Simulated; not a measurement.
# I6Sc2, HSE06: a self-consistent calculation at fixed positions

Program: an electronic-structure code (development build), plane waves with its own PAW datasets. The cell is a known structure type with other elements put in, then strained and with its atoms displaced. It was generated, and needn't be a real material.

## Input

Lengths are in Å, energies in eV and positions fractional. Keys for the starting density, mixing and convergence are left out.

```yaml
crystal:
  lattice:
    - [3.70191, 6.378924, -0.061534]
    - [-3.74599, 6.404373, -0.017082]
    - [-0.026573, -4.303237, 6.898064]
  atoms:
    - { symbol: I, position: [0.112118, 0.400717, 0.267363] }
    - { symbol: I, position: [0.751406, 0.093601, 0.296005] }
    - { symbol: I, position: [0.407419, 0.77662, 0.2923] }
    - { symbol: I, position: [0.923607, 0.577714, 0.728163] }
    - { symbol: I, position: [0.264119, 0.916974, 0.771854] }
    - { symbol: I, position: [0.568966, 0.238936, 0.755638] }
    - { symbol: Sc, position: [0.359403, 0.371474, 0.010213] }
    - { symbol: Sc, position: [0.626641, 0.728571, 0.996892] }
kpoints:
  mp_grid: { grid: [2, 2, 2], shift: [0, 0, 0] }
magnetization:
  spin_polarized: false
scf:
  occupations: { method: fermi_dirac }
hamiltonian:
  pseudopotentials: { kind: paw }
  xc: hse06
basis:
  ecutwfc: 420
```

## Result

The hybrid ran on the mesh above. Its free energy and density were then corrected to a 3×3×3 mesh, by adding the change that a PBE run showed between the two meshes.

- Free energy: -49386.5062 eV per cell, -6173.3133 eV per atom (its zero depends on the PAW datasets)
- Valence electrons: 124
- k-points at the start of the run: 8
- Spin: not polarised

Electrons near each atom are the smooth valence density's integral over a sphere (radii in Å: I 1.40, Sc 1.40). The spheres may overlap, only waves up to 11 Å⁻¹ are summed, and the values aren't ionic charges.

| Atom | Electrons |
|---|---|
| I 1 | 15.07 |
| I 2 | 15.09 |
| I 3 | 15.08 |
| I 4 | 15.07 |
| I 5 | 15.16 |
| I 6 | 15.12 |
| Sc 7 | 9.18 |
| Sc 8 | 9.21 |

Long-wave Fourier components of the smooth valence density, as its integral over the cell times exp(-iG·r), in electrons:

| h k l | d, Å | Re | Im |
|---|---|---|---|
| 0 0 1 | 6.871 | 9.38 | 0.37 |
| 0 1 0 | 6.167 | -4.04 | -0.30 |
| 1 1 -1 | 6.126 | -5.79 | 2.74 |
| 1 0 0 | 6.097 | -14.5 | -5.19 |
| 1 0 -1 | 5.487 | -9.88 | -3.25 |
| 0 1 -1 | 5.460 | -3.96 | 2.39 |
| 1 1 0 | 5.402 | -10.1 | 2.24 |
| 1 1 -2 | 4.036 | -4.21 | -7.85 |
| 0 1 1 | 4.035 | -7.42 | 0.20 |
| 1 0 1 | 3.986 | -12.1 | -4.44 |
| 1 -1 0 | 3.724 | -23.9 | 5.23 |
| 1 2 -1 | 3.709 | -23.9 | -10.3 |
| 2 1 -1 | 3.687 | -19.2 | -4.68 |
| 1 0 -2 | 3.495 | -9.71 | 10.1 |

This state isn't known to be the ground state.
